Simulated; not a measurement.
# GdP2Mn2, PBE: a self-consistent calculation at fixed positions

Program: an electronic-structure code (development build), plane waves with its own PAW datasets. The cell is a known structure type with other elements put in, then strained and with its atoms displaced. It was generated, and needn't be a real material.

## Input

Lengths are in Å, energies in eV and positions fractional. Keys for the starting density, mixing and convergence are left out.

```yaml
crystal:
  lattice:
    - [-0.037845, 4.055251, -0.064093]
    - [3.974103, -0.037845, 0.019392]
    - [1.93676, 2.112384, -6.485139]
  atoms:
    - { symbol: Gd, position: [0.000846, 0.001134, 0.997777] }
    - { symbol: P, position: [0.341401, 0.361959, 0.288022] }
    - { symbol: P, position: [0.659892, 0.643413, 0.718385] }
    - { symbol: Mn, position: [0.749487, 0.246957, 0.505754] }
    - { symbol: Mn, position: [0.239496, 0.74655, 0.488893] }
kpoints:
  mp_grid: { grid: [5, 5, 3], shift: [0.5, 0.5, 0.0] }
magnetization:
  spin_polarized: false
scf:
  occupations: { method: fermi_dirac }
  lower_state_search: "off"
hamiltonian:
  pseudopotentials: { kind: paw }
  xc: pbe
basis:
  ecutwfc: 420
```

## Result

- Free energy: -18636.3457 eV per cell, -3727.2691 eV per atom (its zero depends on the PAW datasets)
- Energy extrapolated to zero smearing: -18635.7748 eV per cell
- Valence electrons: 58
- k-points at the start of the run: 38
- Spin: not polarised

Electrons near each atom are the smooth valence density's integral over a sphere (radii in Å: Gd 1.40, P 1.39, Mn 1.40). The spheres may overlap, only waves up to 11 Å⁻¹ are summed, and the values aren't ionic charges.

| Atom | Electrons |
|---|---|
| Gd 1 | 15.70 |
| P 2 | 4.62 |
| P 3 | 4.56 |
| Mn 4 | 14.50 |
| Mn 5 | 14.54 |

Long-wave Fourier components of the smooth valence density, as its integral over the cell times exp(-iG·r), in electrons:

| h k l | d, Å | Re | Im |
|---|---|---|---|
| 0 0 1 | 6.460 | -13.6 | -0.21 |
| 1 0 1 | 3.903 | 6.71 | 0.10 |
| 1 0 0 | 3.833 | 10.4 | -0.03 |
| 0 1 0 | 3.808 | 9.03 | -0.03 |
| 0 1 1 | 3.788 | 10.4 | 0.26 |
| 0 0 2 | 3.230 | 28.9 | 1.20 |
| 1 0 2 | 2.999 | 16.4 | 0.30 |
| 0 1 -1 | 2.934 | 12.2 | -0.21 |
| 0 1 2 | 2.907 | 11.0 | -0.08 |
| 1 0 -1 | 2.906 | 13.7 | -0.14 |
| 1 -1 0 | 2.864 | -6.80 | -0.22 |
| 1 1 1 | 2.811 | -6.74 | -1.55 |
| 1 -1 1 | 2.647 | 28.3 | 0.73 |
| 1 1 2 | 2.592 | 27.5 | 1.82 |

This state isn't known to be the ground state.
